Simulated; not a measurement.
# Be2Te2, HSE06: a self-consistent calculation at fixed positions

Program: an electronic-structure code (development build), plane waves with its own PAW datasets. The cell is strained, with displaced atoms. It was generated, and needn't be a real material.

## Input

Lengths are in Å, energies in eV and positions fractional. Keys for the starting density, mixing and convergence are left out.

```yaml
crystal:
  lattice:
    - [-2.67688, -0.065767, 2.705133]
    - [2.775939, -0.018537, 2.804192]
    - [0.04723, 5.594224, -0.084304]
  atoms:
    - { symbol: Be, position: [0.967358, 0.029984, 0.942741] }
    - { symbol: Be, position: [0.432858, 0.528885, 0.464691] }
    - { symbol: Te, position: [0.995052, 0.565049, 0.222709] }
    - { symbol: Te, position: [0.535268, 0.033119, 0.739257] }
kpoints:
  mp_grid: { grid: [3, 3, 2], shift: [0, 0, 0] }
magnetization:
  spin_polarized: false
scf:
  occupations: { method: fermi_dirac }
hamiltonian:
  pseudopotentials: { kind: paw }
  xc: hse06
basis:
  ecutwfc: 420
```

## Result

The hybrid ran on the mesh above. Its free energy and density were then corrected to a 5×5×3 mesh, by adding the change that a PBE run showed between the two meshes.

- Free energy: -14154.7367 eV per cell, -3538.6842 eV per atom (its zero depends on the PAW datasets)
- Valence electrons: 36
- k-points at the start of the run: 10
- Spin: not polarised

Electrons near each atom are the smooth valence density's integral over a sphere (radii in Å: Be 1.31, Te 1.40). The spheres may overlap, only waves up to 11 Å⁻¹ are summed, and the values aren't ionic charges.

| Atom | Electrons |
|---|---|
| Be 1 | 2.39 |
| Be 2 | 2.05 |
| Te 3 | 14.37 |
| Te 4 | 14.46 |

Long-wave Fourier components of the smooth valence density, as its integral over the cell times exp(-iG·r), in electrons:

| h k l | d, Å | Re | Im |
|---|---|---|---|
| 0 0 1 | 5.592 | 1.35 | 0.32 |
| 0 1 0 | 3.946 | 0.72 | 2.18 |
| 1 0 0 | 3.804 | 0.34 | 2.65 |
| 0 1 -1 | 3.238 | -7.04 | -18.7 |
| 0 1 1 | 3.210 | 5.07 | 19.7 |
| 1 0 -1 | 3.196 | 5.53 | 19.4 |
| 1 0 1 | 3.097 | 1.44 | -18.4 |
| 0 0 2 | 2.796 | -16.4 | -3.62 |
| 1 1 0 | 2.752 | -15.2 | 6.98 |
| 1 -1 0 | 2.725 | -15.7 | -3.12 |
| 1 1 -1 | 2.500 | -0.34 | 0.14 |
| 1 -1 -1 | 2.467 | 2.73 | 0.17 |
| 1 1 1 | 2.440 | -1.12 | 0.36 |
| 1 -1 1 | 2.432 | -3.93 | -1.36 |

This state isn't known to be the ground state.
